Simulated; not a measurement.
# TeNi3O6, r2SCAN with spin-orbit coupling: a self-consistent calculation at fixed positions

Program: an electronic-structure code (development build), plane waves with its own PAW datasets. The cell is strained, with displaced atoms. It was generated, and needn't be a real material.

## Input

Lengths are in Å, energies in eV and positions fractional. Keys for the starting density, mixing and convergence are left out.

```yaml
crystal:
  lattice:
    - [2.533459, 4.440968, -0.052138]
    - [-2.534579, 4.441615, 0.001112]
    - [-2.582039, 1.454287, 4.601961]
  atoms:
    - { symbol: Te, position: [0.659332, 0.643721, 0.080766] }
    - { symbol: Ni, position: [0.524635, 0.950517, 0.537096] }
    - { symbol: Ni, position: [0.205481, 0.562614, 0.640267] }
    - { symbol: Ni, position: [0.037755, 0.959794, 0.041446] }
    - { symbol: O, position: [0.897177, 0.481269, 0.855687] }
    - { symbol: O, position: [0.60167, 0.04568, 0.860588] }
    - { symbol: O, position: [0.319729, 0.764895, 0.830662] }
    - { symbol: O, position: [0.416796, 0.756966, 0.329399] }
    - { symbol: O, position: [0.828143, 0.095355, 0.355133] }
    - { symbol: O, position: [0.065206, 0.471267, 0.3212] }
kpoints:
  mp_grid: { grid: [4, 5, 4], shift: [0.5, 0.0, 0.5] }
magnetization:
  noncollinear: true
  spin_orbit: true
scf:
  occupations: { method: fermi_dirac }
hamiltonian:
  pseudopotentials: { kind: paw_fr }
  xc: r2scan
total_charge: -1
basis:
  ecutwfc: 500
```

## Result

- Free energy: -27903.2752 eV per cell, -2790.3275 eV per atom (its zero depends on the PAW datasets)
- Energy extrapolated to zero smearing: -27903.0977 eV per cell
- Valence electrons: 107
- k-points at the start of the run: 40
- Spin: spinor wavefunctions, with every site's spin moment under 0.01 μB

Electrons near each atom are the smooth valence density's integral over a sphere (radii in Å: Te 1.40, Ni 1.38, O 0.95). The spheres may overlap, only waves up to 11 Å⁻¹ are summed, and the values aren't ionic charges.

| Atom | Electrons |
|---|---|
| Te 1 | 16.15 |
| Ni 2 | 18.00 |
| Ni 3 | 17.75 |
| Ni 4 | 17.97 |
| O 5 | 5.86 |
| O 6 | 6.04 |
| O 7 | 5.90 |
| O 8 | 5.82 |
| O 9 | 5.70 |
| O 10 | 5.77 |

Long-wave Fourier components of the smooth valence density, as its integral over the cell times exp(-iG·r), in electrons:

| h k l | d, Å | Re | Im |
|---|---|---|---|
| 0 0 1 | 4.583 | 1.54 | 5.04 |
| 1 1 0 | 4.240 | -2.32 | -0.91 |
| 0 1 1 | 4.208 | 0.84 | -2.47 |
| 1 0 0 | 4.162 | -1.63 | -4.83 |
| 1 0 -1 | 3.747 | 5.21 | 17.4 |
| 1 1 1 | 3.711 | 5.78 | -23.0 |
| 0 1 0 | 3.686 | 7.81 | 26.3 |
| 1 1 -1 | 2.733 | 31.0 | -7.50 |
| 0 1 2 | 2.726 | 34.4 | 10.7 |
| 1 0 1 | 2.678 | 26.8 | 5.23 |
| 1 2 1 | 2.557 | 33.6 | 2.42 |
| 2 1 0 | 2.556 | 34.4 | -0.50 |
| 1 -1 -1 | 2.534 | 33.0 | -3.83 |
| 1 0 -2 | 2.357 | 5.23 | 6.73 |

A later search on this cell and these settings reached a state 281 meV per atom lower, so the state above isn't the ground state.
